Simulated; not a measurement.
# Zr2Pd5Si6, r2SCAN: a self-consistent calculation at fixed positions

Program: an electronic-structure code (development build), plane waves with its own PAW datasets. The cell is a crystal's, with a point defect. It was generated, and needn't be a real material.

## Input

Lengths are in Å, energies in eV and positions fractional. Keys for the starting density, mixing and convergence are left out.

```yaml
crystal:
  lattice:
    - [3.760326, 0.01711, 0.029436]
    - [1.84527, -7.638442, -0.071047]
    - [-0.054344, -0.077641, -7.012757]
  atoms:
    - { symbol: Zr, position: [0.980403, 0.005769, 0.754878] }
    - { symbol: Zr, position: [0.97741, 0.039591, 0.254786] }
    - { symbol: Pd, position: [0.177673, 0.649514, 0.412691] }
    - { symbol: Pd, position: [0.789584, 0.345956, 0.949579] }
    - { symbol: Pd, position: [0.813429, 0.347648, 0.530665] }
    - { symbol: Pd, position: [0.158185, 0.642213, 0.06518] }
    - { symbol: Pd, position: [0.658435, 0.678794, 0.779876] }
    - { symbol: Si, position: [0.431866, 0.14638, 0.950865] }
    - { symbol: Si, position: [0.574934, 0.839847, 0.478668] }
    - { symbol: Si, position: [0.559378, 0.867608, 0.033649] }
    - { symbol: Si, position: [0.415603, 0.146897, 0.550758] }
    - { symbol: Si, position: [0.348542, 0.524205, 0.753197] }
    - { symbol: Si, position: [0.69323, 0.518979, 0.268776] }
kpoints:
  mp_grid: { grid: [5, 3, 3], shift: [0.5, 0.5, 0.0] }
magnetization:
  spin_polarized: false
scf:
  occupations: { method: fermi_dirac }
  lower_state_search: "off"
hamiltonian:
  pseudopotentials: { kind: paw }
  xc: r2scan
basis:
  ecutwfc: 500
```

## Result

- Free energy: -47157.6509 eV per cell, -3627.5116 eV per atom (its zero depends on the PAW datasets)
- Energy extrapolated to zero smearing: -47157.6009 eV per cell
- Valence electrons: 138
- k-points at the start of the run: 23
- Spin: not polarised

Electrons near each atom are the smooth valence density's integral over a sphere (radii in Å: Zr 1.40, Pd 1.40, Si 1.40). The spheres may overlap, only waves up to 11 Å⁻¹ are summed, and the values aren't ionic charges.

| Atom | Electrons |
|---|---|
| Zr 1 | 10.30 |
| Zr 2 | 9.98 |
| Pd 3 | 17.82 |
| Pd 4 | 17.62 |
| Pd 5 | 17.63 |
| Pd 6 | 17.69 |
| Pd 7 | 18.08 |
| Si 8 | 3.95 |
| Si 9 | 3.70 |
| Si 10 | 3.86 |
| Si 11 | 3.75 |
| Si 12 | 4.87 |
| Si 13 | 3.85 |

Long-wave Fourier components of the smooth valence density, as its integral over the cell times exp(-iG·r), in electrons:

| h k l | d, Å | Re | Im |
|---|---|---|---|
| 0 1 0 | 7.645 | -24.4 | 12.0 |
| 0 0 1 | 7.011 | 3.32 | 10.2 |
| 0 1 1 | 5.225 | 2.67 | 1.44 |
| 0 1 -1 | 5.111 | -5.28 | 4.62 |
| 0 2 0 | 3.823 | -9.25 | -16.5 |
| 1 0 0 | 3.659 | 20.9 | 15.1 |
| 1 1 0 | 3.644 | 29.2 | -8.89 |
| 0 0 2 | 3.505 | 13.8 | 10.7 |
| 0 2 1 | 3.388 | -8.98 | -9.41 |
| 0 2 -1 | 3.325 | 8.09 | 3.02 |
| 1 0 -1 | 3.271 | 21.6 | 12.9 |
| 1 1 -1 | 3.246 | -23.1 | 8.06 |
| 1 1 1 | 3.220 | 20.4 | -5.25 |
| 1 0 1 | 3.217 | -24.7 | -8.88 |

This state isn't known to be the ground state.
